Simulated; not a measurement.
# BaSnCu2Se4, PBE: a self-consistent calculation at fixed positions

Program: an electronic-structure code (development build), plane waves with its own PAW datasets. The cell is a known structure type with other elements put in, then strained and with its atoms displaced. It was generated, and needn't be a real material.

## Input

Lengths are in Å, energies in eV and positions fractional. Keys for the starting density, mixing and convergence are left out.

```yaml
crystal:
  lattice:
    - [-3.432519, 3.647633, 4.037269]
    - [3.426921, -3.62823, 4.01504]
    - [3.432471, 3.628185, -4.019816]
  atoms:
    - { symbol: Ba, position: [0.009058, 0.999597, 0.981515] }
    - { symbol: Sn, position: [0.50117, 0.502546, 0.007495] }
    - { symbol: Cu, position: [0.683247, 0.19046, 0.499002] }
    - { symbol: Cu, position: [0.315517, 0.796462, 0.487723] }
    - { symbol: Se, position: [0.526402, 0.51637, 0.406623] }
    - { symbol: Se, position: [0.122398, 0.106286, 0.601222] }
    - { symbol: Se, position: [0.484401, 0.866866, 0.002144] }
    - { symbol: Se, position: [0.872762, 0.470345, 0.990818] }
kpoints:
  mp_grid: { grid: [4, 4, 4], shift: [0.0, 0.0, 0.0] }
magnetization:
  spin_polarized: false
scf:
  occupations: { method: fermi_dirac }
  lower_state_search: "off"
hamiltonian:
  pseudopotentials: { kind: paw }
  xc: pbe
basis:
  ecutwfc: 420
```

## Result

- Free energy: -47105.2182 eV per cell, -5888.1523 eV per atom (its zero depends on the PAW datasets)
- Energy extrapolated to zero smearing: -47105.2153 eV per cell
- Valence electrons: 126
- k-points at the start of the run: 36
- Spin: not polarised

Electrons near each atom are the smooth valence density's integral over a sphere (radii in Å: Ba 1.40, Sn 1.40, Cu 1.40, Se 1.40). The spheres may overlap, only waves up to 11 Å⁻¹ are summed, and the values aren't ionic charges.

| Atom | Electrons |
|---|---|
| Ba 1 | 7.38 |
| Sn 2 | 12.51 |
| Cu 3 | 18.28 |
| Cu 4 | 18.25 |
| Se 5 | 15.13 |
| Se 6 | 15.09 |
| Se 7 | 15.16 |
| Se 8 | 15.10 |

Long-wave Fourier components of the smooth valence density, as the integral over the cell of the density times exp(-iG·r), in electrons:

| h k l | d, Å | Re | Im |
|---|---|---|---|
| 1 0 0 | 5.411 | -26.5 | 0.88 |
| 0 1 -1 | 5.386 | -25.0 | -0.86 |
| 1 0 -1 | 5.225 | 3.12 | -1.96 |
| 0 1 0 | 5.218 | -0.58 | 1.21 |
| 1 -1 0 | 4.991 | -10.6 | 0.07 |
| 0 0 1 | 4.991 | -11.7 | -0.02 |
| 1 1 -1 | 4.026 | -40.1 | -2.52 |
| 1 -1 1 | 3.638 | 7.35 | 2.88 |
| 1 -1 -1 | 3.430 | 5.14 | 0.06 |
| 2 0 -1 | 3.140 | 28.7 | 30.1 |
| 1 1 0 | 3.137 | 33.2 | -31.9 |
| 1 1 -2 | 3.130 | 30.9 | -32.0 |
| 0 2 -1 | 3.127 | 27.5 | 30.5 |
| 2 -1 0 | 2.990 | 12.6 | -24.1 |

This state isn't known to be the ground state.
